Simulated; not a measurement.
# Eu4Pb2Zn10, PBEsol: a self-consistent calculation at fixed positions

Program: an electronic-structure code (development build), plane waves with its own PAW datasets. The cell is a known structure type with other elements put in, at an estimated volume. It was generated, and needn't be a real material.

## Input

Lengths are in Å, energies in eV and positions fractional. Keys for the starting density, mixing and convergence are left out.

```yaml
crystal:
  lattice:
    - [4.620439, 0.0, 0.0]
    - [2.31022, -8.539596, 0.0]
    - [0.0, 0.0, -9.303871]
  atoms:
    - { symbol: Eu, position: [0.7941, 0.4118, 0.75] }
    - { symbol: Eu, position: [0.2059, 0.5882, 0.25] }
    - { symbol: Eu, position: [0.0, 0.0, 0.0] }
    - { symbol: Eu, position: [0.0, 0.0, 0.5] }
    - { symbol: Pb, position: [0.44414, 0.11172, 0.75] }
    - { symbol: Pb, position: [0.55586, 0.88828, 0.25] }
    - { symbol: Zn, position: [0.18537, 0.62926, 0.89151] }
    - { symbol: Zn, position: [0.81463, 0.37074, 0.39151] }
    - { symbol: Zn, position: [0.81463, 0.37074, 0.10849] }
    - { symbol: Zn, position: [0.18537, 0.62926, 0.60849] }
    - { symbol: Zn, position: [0.34295, 0.3141, 0.98612] }
    - { symbol: Zn, position: [0.65705, 0.6859, 0.48612] }
    - { symbol: Zn, position: [0.65705, 0.6859, 0.01388] }
    - { symbol: Zn, position: [0.34295, 0.3141, 0.51388] }
    - { symbol: Zn, position: [0.60411, 0.79178, 0.75] }
    - { symbol: Zn, position: [0.39589, 0.20822, 0.25] }
kpoints:
  mp_grid: { grid: [4, 2, 2], shift: [0.0, 0.0, 0.5] }
magnetization:
  spin_polarized: false
scf:
  occupations: { method: fermi_dirac, width: 0.0515 }
  lower_state_search: "off"
hamiltonian:
  pseudopotentials: { kind: paw }
  xc: pbesol
basis:
  ecutwfc: 420
```

## Result

- Free energy: -90953.5625 eV per cell, -5684.5977 eV per atom (its zero depends on the PAW datasets)
- Energy extrapolated to zero smearing: -90952.7466 eV per cell
- Valence electrons: 216
- k-points at the start of the run: 6
- Spin: not polarised

Electrons near each atom are the smooth valence density's integral over a sphere (radii in Å: Eu 1.40, Pb 1.40, Zn 1.40). The spheres may overlap, only waves up to 11 Å⁻¹ are summed, and the values aren't ionic charges.

| Atom | Electrons |
|---|---|
| Eu 1 | 14.67 |
| Eu 2 | 14.67 |
| Eu 3 | 14.64 |
| Eu 4 | 14.64 |
| Pb 5 | 12.18 |
| Pb 6 | 12.18 |
| Zn 7 | 11.21 |
| Zn 8 | 11.21 |
| Zn 9 | 11.21 |
| Zn 10 | 11.21 |
| Zn 11 | 11.26 |
| Zn 12 | 11.26 |
| Zn 13 | 11.26 |
| Zn 14 | 11.26 |
| Zn 15 | 11.16 |
| Zn 16 | 11.16 |

Long-wave Fourier components of the smooth valence density, as its integral over the cell times exp(-iG·r), in electrons:

| h k l | d, Å | Re | Im |
|---|---|---|---|
| 0 1 0 | 8.540 | -19.1 | 0.00 |
| 0 1 1 | 6.291 | -6.84 | 0.00 |
| 0 1 -1 | 6.291 | 6.84 | 0.00 |
| 0 0 2 | 4.652 | 6.98 | 0.00 |
| 1 0 0 | 4.460 | -9.38 | 0.00 |
| 1 1 0 | 4.460 | -9.38 | 0.00 |
| 0 2 0 | 4.270 | -7.66 | 0.00 |
| 0 1 2 | 4.085 | 3.99 | 0.00 |
| 0 1 -2 | 4.085 | 3.99 | 0.00 |
| 1 0 1 | 4.022 | -2.82 | 0.00 |
| 1 0 -1 | 4.022 | 2.82 | 0.00 |
| 1 1 1 | 4.022 | 2.82 | 0.00 |
| 1 1 -1 | 4.022 | -2.82 | 0.00 |
| 0 2 1 | 3.881 | 9.88 | 0.00 |

This state isn't known to be the ground state.
